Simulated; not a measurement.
# In4Au2Eu2, a composed functional: a self-consistent calculation at fixed positions

Program: an electronic-structure code (development build), plane waves with its own PAW datasets. The cell matches entry 7209385 of the Crystallography Open Database, at 0.990 times its volume per atom.

## Input

Lengths are in Å, energies in eV and positions fractional. Keys for the starting density, mixing and convergence are left out.

```yaml
crystal:
  lattice:
    - [2.33295937, 5.50969148, 0.0]
    - [2.33295937, -5.50969148, 0.0]
    - [0.0, 0.0, -7.51072371]
  atoms:
    - { symbol: In, position: [0.36364, 0.63636, 0.94763] }
    - { symbol: In, position: [0.63636, 0.36364, 0.44763] }
    - { symbol: In, position: [0.63636, 0.36364, 0.05237] }
    - { symbol: In, position: [0.36364, 0.63636, 0.55237] }
    - { symbol: Au, position: [0.78946, 0.21054, 0.75] }
    - { symbol: Au, position: [0.21054, 0.78946, 0.25] }
    - { symbol: Eu, position: [0.07593, 0.92407, 0.75] }
    - { symbol: Eu, position: [0.92407, 0.07593, 0.25] }
kpoints:
  mp_grid: { grid: [4, 4, 3], shift: [0.0, 0.0, 0.5] }
magnetization:
  spin_polarized: false
scf:
  occupations: { method: fermi_dirac }
hamiltonian:
  pseudopotentials: { kind: paw }
  xc: { exchange: r2scan, correlation: pbe }
basis:
  ecutwfc: 500
```

## Result

- Free energy: -66317.8235 eV per cell, -8289.7279 eV per atom (its zero depends on the PAW datasets)
- Energy extrapolated to zero smearing: -66317.6885 eV per cell
- Valence electrons: 124
- k-points at the start of the run: 26 (the crystal's symmetry wasn't imposed)
- Spin: not polarised

Electrons near each atom are the smooth valence density's integral over a sphere (radii in Å: In 1.40, Au 1.40, Eu 1.40). The spheres may overlap, only waves up to 11 Å⁻¹ are summed, and the values aren't ionic charges.

| Atom | Electrons |
|---|---|
| In 1 | 11.51 |
| In 2 | 11.51 |
| In 3 | 11.51 |
| In 4 | 11.51 |
| Au 5 | 17.94 |
| Au 6 | 17.94 |
| Eu 7 | 14.68 |
| Eu 8 | 14.68 |

Long-wave Fourier components of the smooth valence density, as its integral over the cell times exp(-iG·r), in electrons:

| h k l | d, Å | Re | Im |
|---|---|---|---|
| 1 -1 0 | 5.510 | -18.9 | 0.00 |
| 1 -1 1 | 4.442 | -6.49 | 0.00 |
| 1 -1 -1 | 4.442 | 6.49 | 0.00 |
| 0 1 0 | 4.297 | 3.78 | -0.01 |
| 1 0 0 | 4.297 | 3.78 | -0.01 |
| 0 0 2 | 3.755 | -22.1 | 0.00 |
| 0 1 1 | 3.729 | 7.73 | 0.01 |
| 0 1 -1 | 3.729 | -7.73 | 0.00 |
| 1 0 1 | 3.729 | -7.73 | -0.01 |
| 1 0 -1 | 3.729 | 7.73 | 0.00 |
| 1 -1 2 | 3.103 | 6.43 | 0.00 |
| 1 -1 -2 | 3.103 | 6.43 | 0.00 |
| 1 -2 0 | 2.886 | 11.8 | 0.01 |
| 2 -1 0 | 2.886 | 11.8 | -0.01 |

This state isn't known to be the ground state.
